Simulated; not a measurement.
# NiO, a composed functional: a self-consistent calculation at fixed positions

Program: an electronic-structure code (development build), plane waves with its own PAW datasets. The cell is a known structure type with other elements put in, at an estimated volume. It was generated, and needn't be a real material.

## Input

Lengths are in Å, energies in eV and positions fractional. Keys for the starting density, mixing and convergence are left out.

```yaml
crystal:
  lattice:
    - [0.0, 2.106838, 2.106838]
    - [2.106838, 0.0, 2.106838]
    - [2.106838, 2.106838, 0.0]
  atoms:
    - { symbol: Ni, position: [0.0, 0.0, 0.0], spin: 2.0 }
    - { symbol: O, position: [0.5, 0.5, 0.5] }
kpoints:
  mp_grid: { grid: [5, 5, 5], shift: [0, 0, 0] }
magnetization:
  spin_polarized: true
scf:
  occupations: { method: gaussian, width: 0.0255 }
hamiltonian:
  pseudopotentials: { kind: paw }
  xc: { exchange: pbe, correlation: pbe, exx: { coeff: 0.098 } }
basis:
  ecutwfc: 420
```

## Result

The hybrid ran on the mesh above. Its free energy and density were then corrected to a 7×7×7 mesh, by adding the change that a PBE run showed between the two meshes.

- Free energy: -6405.4876 eV per cell, -3202.7438 eV per atom (its zero depends on the PAW datasets)
- Valence electrons: 24
- k-points at the start of the run: 10
- Spin: collinear
- Total spin moment of the cell: about 2.0 μB

Electrons near each atom are the smooth valence density's integral over a sphere (radii in Å: Ni 1.38, O 0.95). The spheres may overlap, only waves up to 11 Å⁻¹ are summed, and the values aren't ionic charges. The spin moments are the program's own, from other spheres that don't overlap.

| Atom | Electrons | Spin moment, μB |
|---|---|---|
| Ni 1 | 17.52 | 1.66 |
| O 2 | 5.70 | 0.30 |

Long-wave Fourier components of the smooth valence density, as its integral over the cell times exp(-iG·r), in electrons:

| h k l | d, Å | Re | Im |
|---|---|---|---|
| 0 0 1 | 2.433 | 8.25 | 0.00 |
| 0 1 0 | 2.433 | 8.25 | 0.00 |
| 1 0 0 | 2.433 | 8.25 | 0.00 |
| 1 1 1 | 2.433 | 8.25 | 0.00 |
| 0 1 1 | 2.107 | 14.1 | 0.00 |
| 1 0 1 | 2.107 | 14.1 | 0.00 |
| 1 1 0 | 2.107 | 14.1 | 0.00 |
| 1 2 1 | 1.490 | 9.58 | 0.00 |
| 2 1 1 | 1.490 | 9.58 | 0.00 |
| 0 1 -1 | 1.490 | 9.58 | 0.00 |
| 1 0 -1 | 1.490 | 9.58 | 0.00 |
| 1 1 2 | 1.490 | 9.58 | 0.00 |
| 1 -1 0 | 1.490 | 9.58 | 0.00 |
| 0 1 2 | 1.270 | 5.07 | 0.00 |

This state isn't known to be the ground state.
